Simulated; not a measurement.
# Ga2, r2SCAN: a self-consistent calculation at fixed positions

Program: an electronic-structure code (development build), plane waves with its own PAW datasets. The system is an isolated atom, molecule or cluster in a periodic box.

## Input

Lengths are in Å, energies in eV and positions fractional. Keys for the starting density, mixing and convergence are left out.

```yaml
crystal:
  lattice:
    - [9.593981, 0.0, 0.0]
    - [0.0, 9.593981, 0.0]
    - [0.0, 0.0, 9.593981]
  atoms:
    - { symbol: Ga, position: [0.5, 0.5, 0.396484549], spin: 1.0 }
    - { symbol: Ga, position: [0.5, 0.5, 0.603515451], spin: 1.0 }
kpoints:
  mp_grid: { grid: [1, 1, 1], shift: [0.0, 0.0, 0.0] }
magnetization:
  spin_polarized: true
scf:
  occupations: { method: fermi_dirac }
hamiltonian:
  pseudopotentials: { kind: paw }
  xc: r2scan
basis:
  ecutwfc: 500
```

## Result

- Free energy: -7575.4455 eV per cell, -3787.7228 eV per atom (its zero depends on the PAW datasets)
- Energy extrapolated to zero smearing: -7575.4444 eV per cell
- Valence electrons: 26
- k-points at the start of the run: 1
- Spin: collinear
- Total spin moment of the cell: about 2.0 μB

Electrons near each atom are the smooth valence density's integral over a sphere (radii in Å: Ga 1.40). The spheres may overlap, only waves up to 11 Å⁻¹ are summed, and the values aren't ionic charges. The spin moments are the program's own, from other spheres that don't overlap.

| Atom | Electrons | Spin moment, μB |
|---|---|---|
| Ga 1 | 12.06 | 0.10 |
| Ga 2 | 12.06 | 0.10 |

Long-wave Fourier components of the smooth valence density, as its integral over the cell times exp(-iG·r), in electrons:

| h k l | d, Å | Re | Im |
|---|---|---|---|
| 0 0 1 | 9.594 | -19.9 | 0.00 |
| 0 1 0 | 9.594 | -24.8 | 0.00 |
| 1 0 0 | 9.594 | -24.8 | 0.00 |
| 0 1 1 | 6.784 | 19.0 | 0.00 |
| 0 1 -1 | 6.784 | 19.0 | 0.00 |
| 1 0 1 | 6.784 | 19.0 | 0.00 |
| 1 0 -1 | 6.784 | 19.0 | 0.00 |
| 1 1 0 | 6.784 | 23.7 | 0.00 |
| 1 -1 0 | 6.784 | 23.7 | 0.00 |
| 1 1 1 | 5.539 | -18.2 | 0.00 |
| 1 1 -1 | 5.539 | -18.2 | 0.00 |
| 1 -1 1 | 5.539 | -18.2 | 0.00 |
| 1 -1 -1 | 5.539 | -18.2 | 0.00 |
| 0 0 2 | 4.797 | 6.11 | 0.00 |

This state isn't known to be the ground state.
